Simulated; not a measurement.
# SSi, PBE: a self-consistent calculation at fixed positions

Program: an electronic-structure code (development build), plane waves with its own PAW datasets. The system is an isolated atom, molecule or cluster in a periodic box.

## Input

Lengths are in Å, energies in eV and positions fractional. Keys for the starting density, mixing and convergence are left out.

```yaml
crystal:
  lattice:
    - [10.843195, 0.0, 0.0]
    - [0.0, 8.839662, 0.0]
    - [0.0, 0.0, 9.618847]
  atoms:
    - { symbol: S, position: [0.584833392, 0.531193071, 0.450061802], spin: 2.0 }
    - { symbol: Si, position: [0.415166608, 0.468806929, 0.549938198] }
kpoints:
  mp_grid: { grid: [1, 1, 1], shift: [0.0, 0.0, 0.0] }
magnetization:
  spin_polarized: true
scf:
  occupations: { method: fermi_dirac }
hamiltonian:
  pseudopotentials: { kind: paw }
  xc: pbe
basis:
  ecutwfc: 420
```

## Result

- Free energy: -1536.3003 eV per cell, -768.1501 eV per atom (its zero depends on the PAW datasets)
- Energy extrapolated to zero smearing: -1536.3003 eV per cell
- Valence electrons: 10
- k-points at the start of the run: 1
- Spin: collinear, with every site's spin moment under 0.01 μB

Electrons near each atom are the smooth valence density's integral over a sphere (radii in Å: S 1.32, Si 1.40). The spheres may overlap, only waves up to 11 Å⁻¹ are summed, and the values aren't ionic charges.

| Atom | Electrons |
|---|---|
| S 1 | 5.15 |
| Si 2 | 2.88 |

Long-wave Fourier components of the smooth valence density, as its integral over the cell times exp(-iG·r), in electrons:

| h k l | d, Å | Re | Im |
|---|---|---|---|
| 1 0 0 | 10.843 | -7.95 | 1.24 |
| 0 0 1 | 9.619 | -8.57 | -0.73 |
| 0 1 0 | 8.840 | -8.67 | 0.46 |
| 1 0 1 | 7.196 | 8.11 | -0.49 |
| 1 0 -1 | 7.196 | 5.54 | -1.80 |
| 1 1 0 | 6.851 | 6.10 | -1.55 |
| 1 -1 0 | 6.851 | 7.70 | -0.74 |
| 0 1 1 | 6.509 | 7.93 | 0.26 |
| 0 1 -1 | 6.509 | 6.97 | -1.10 |
| 1 1 1 | 5.580 | -6.75 | 0.86 |
| 1 1 -1 | 5.580 | -3.77 | 1.99 |
| 1 -1 1 | 5.580 | -7.37 | 0.05 |
| 1 -1 -1 | 5.580 | -5.87 | 1.32 |
| 2 0 0 | 5.422 | 3.56 | -2.01 |

This state isn't known to be the ground state.
